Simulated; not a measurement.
# Ho2Se2, PBE +U: a self-consistent calculation at fixed positions

Program: an electronic-structure code (development build), plane waves with its own PAW datasets. The cell matches entry 9008648 of the Crystallography Open Database, at 0.969 times its volume per atom.

## Input

Lengths are in Å, energies in eV and positions fractional. Keys for the starting density, mixing and convergence are left out.

```yaml
crystal:
  lattice:
    - [0.0, 5.62092172, 5.62092172]
    - [2.81046086, 0.0, 2.81046086]
    - [2.81046086, 2.81046086, 0.0]
  atoms:
    - { symbol: Ho, position: [0.0, 0.0, 0.0], spin: 4.0 }
    - { symbol: Ho, position: [0.5, 0.0, 0.0], spin: 4.0 }
    - { symbol: Se, position: [0.25, 0.5, 0.5], spin: 0.0 }
    - { symbol: Se, position: [0.75, 0.5, 0.5], spin: 0.0 }
kpoints:
  mp_grid: { grid: [3, 6, 6], shift: [0.5, 0.0, 0.0] }
magnetization:
  spin_polarized: true
scf:
  occupations: { method: fermi_dirac }
hamiltonian:
  pseudopotentials: { kind: paw }
  xc: pbe
  hubbard:
    projectors: all-electron-ortho-atomic
    sites: [{ species: Ho, l: f, u_eff: 6.46 }]
basis:
  ecutwfc: 420
```

## Result

- Free energy: -33582.5560 eV per cell, -8395.6390 eV per atom (its zero depends on the PAW datasets)
- Energy extrapolated to zero smearing: -33582.5375 eV per cell
- Valence electrons: 74
- k-points at the start of the run: 56 (the crystal's symmetry wasn't imposed)
- Spin: collinear
- Total spin moment of the cell: about 6.1 μB

Electrons near each atom are the smooth valence density's integral over a sphere (radii in Å: Ho 1.40, Se 1.40). The spheres may overlap, only waves up to 11 Å⁻¹ are summed, and the values aren't ionic charges. The spin moments are the program's own, from other spheres that don't overlap.

| Atom | Electrons | Spin moment, μB |
|---|---|---|
| Ho 1 | 19.16 | 3.07 |
| Ho 2 | 19.16 | 3.07 |
| Se 3 | 15.29 | -0.02 |
| Se 4 | 15.29 | -0.02 |

Long-wave Fourier components of the smooth valence density, as its integral over the cell times exp(-iG·r), in electrons:

| h k l | d, Å | Re | Im |
|---|---|---|---|
| 0 1 0 | 3.245 | 5.79 | 0.00 |
| 2 0 0 | 3.245 | 5.77 | 0.00 |
| 0 0 1 | 3.245 | 5.79 | 0.00 |
| 2 1 1 | 3.245 | 5.79 | 0.00 |
| 0 1 1 | 2.811 | 47.2 | 0.00 |
| 2 0 1 | 2.811 | 47.2 | 0.00 |
| 2 1 0 | 2.811 | 47.2 | 0.00 |
| 0 1 -1 | 1.987 | 34.3 | 0.00 |
| 2 0 -1 | 1.987 | 34.3 | 0.00 |
| 2 1 2 | 1.987 | 34.3 | 0.00 |
| 2 2 1 | 1.987 | 34.3 | 0.00 |
| 2 -1 0 | 1.987 | 34.3 | 0.00 |
| 4 1 1 | 1.987 | 34.3 | 0.00 |
| 0 2 1 | 1.695 | 2.21 | 0.00 |

This state isn't known to be the ground state. An open f shell has many self-consistent states, and a run often ends in a higher one.
